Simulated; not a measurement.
# Hf2In2Te2, PBE: a self-consistent calculation at fixed positions

Program: an electronic-structure code (development build), plane waves with its own PAW datasets. The cell is a known structure type with other elements put in, then strained and with its atoms displaced. It was generated, and needn't be a real material.

## Input

Lengths are in Å, energies in eV and positions fractional. Keys for the starting density, mixing and convergence are left out.

```yaml
crystal:
  lattice:
    - [3.868338, -0.008347, -0.071209]
    - [-0.008347, 3.866219, -0.049159]
    - [-0.188792, -0.130333, 10.108125]
  atoms:
    - { symbol: Hf, position: [0.047953, 0.441888, 0.189858] }
    - { symbol: Hf, position: [0.550377, 0.021907, 0.795999] }
    - { symbol: In, position: [0.026732, 0.934111, 0.997126] }
    - { symbol: In, position: [0.503113, 0.512894, 0.01371] }
    - { symbol: Te, position: [0.047551, 0.526317, 0.630617] }
    - { symbol: Te, position: [0.506948, 0.019739, 0.370908] }
kpoints:
  mp_grid: { grid: [5, 5, 2], shift: [0.0, 0.5, 0.0] }
magnetization:
  spin_polarized: false
scf:
  occupations: { method: gaussian, width: 0.0365 }
  lower_state_search: "off"
hamiltonian:
  pseudopotentials: { kind: paw }
  xc: pbe
basis:
  ecutwfc: 420
```

## Result

- Free energy: -56596.4475 eV per cell, -9432.7412 eV per atom (its zero depends on the PAW datasets)
- Energy extrapolated to zero smearing: -56596.4449 eV per cell
- Valence electrons: 110
- k-points at the start of the run: 26
- Spin: not polarised

Electrons near each atom are the smooth valence density's integral over a sphere (radii in Å: Hf 1.40, In 1.40, Te 1.40). The spheres may overlap, only waves up to 11 Å⁻¹ are summed, and the values aren't ionic charges.

| Atom | Electrons |
|---|---|
| Hf 1 | 24.03 |
| Hf 2 | 23.83 |
| In 3 | 12.10 |
| In 4 | 12.12 |
| Te 5 | 14.05 |
| Te 6 | 14.02 |

Long-wave Fourier components of the smooth valence density, as its integral over the cell times exp(-iG·r), in electrons:

| h k l | d, Å | Re | Im |
|---|---|---|---|
| 0 0 1 | 10.100 | 20.0 | -0.02 |
| 0 0 2 | 5.050 | -15.3 | -4.49 |
| 1 0 0 | 3.866 | -0.48 | -3.96 |
| 0 1 0 | 3.865 | 0.40 | -4.94 |
| 1 0 -1 | 3.656 | 10.3 | 18.4 |
| 0 1 -1 | 3.641 | 4.21 | -19.7 |
| 0 1 1 | 3.579 | -8.17 | 20.8 |
| 1 0 1 | 3.567 | -6.43 | -18.0 |
| 0 0 3 | 3.367 | 0.94 | -6.11 |
| 1 0 -2 | 3.127 | 11.6 | 36.6 |
| 0 1 -2 | 3.108 | -2.78 | -31.4 |
| 0 1 2 | 3.032 | -3.19 | 51.2 |
| 1 0 2 | 3.016 | -8.02 | -39.0 |
| 1 -1 0 | 2.740 | -33.0 | 10.0 |

This state isn't known to be the ground state.
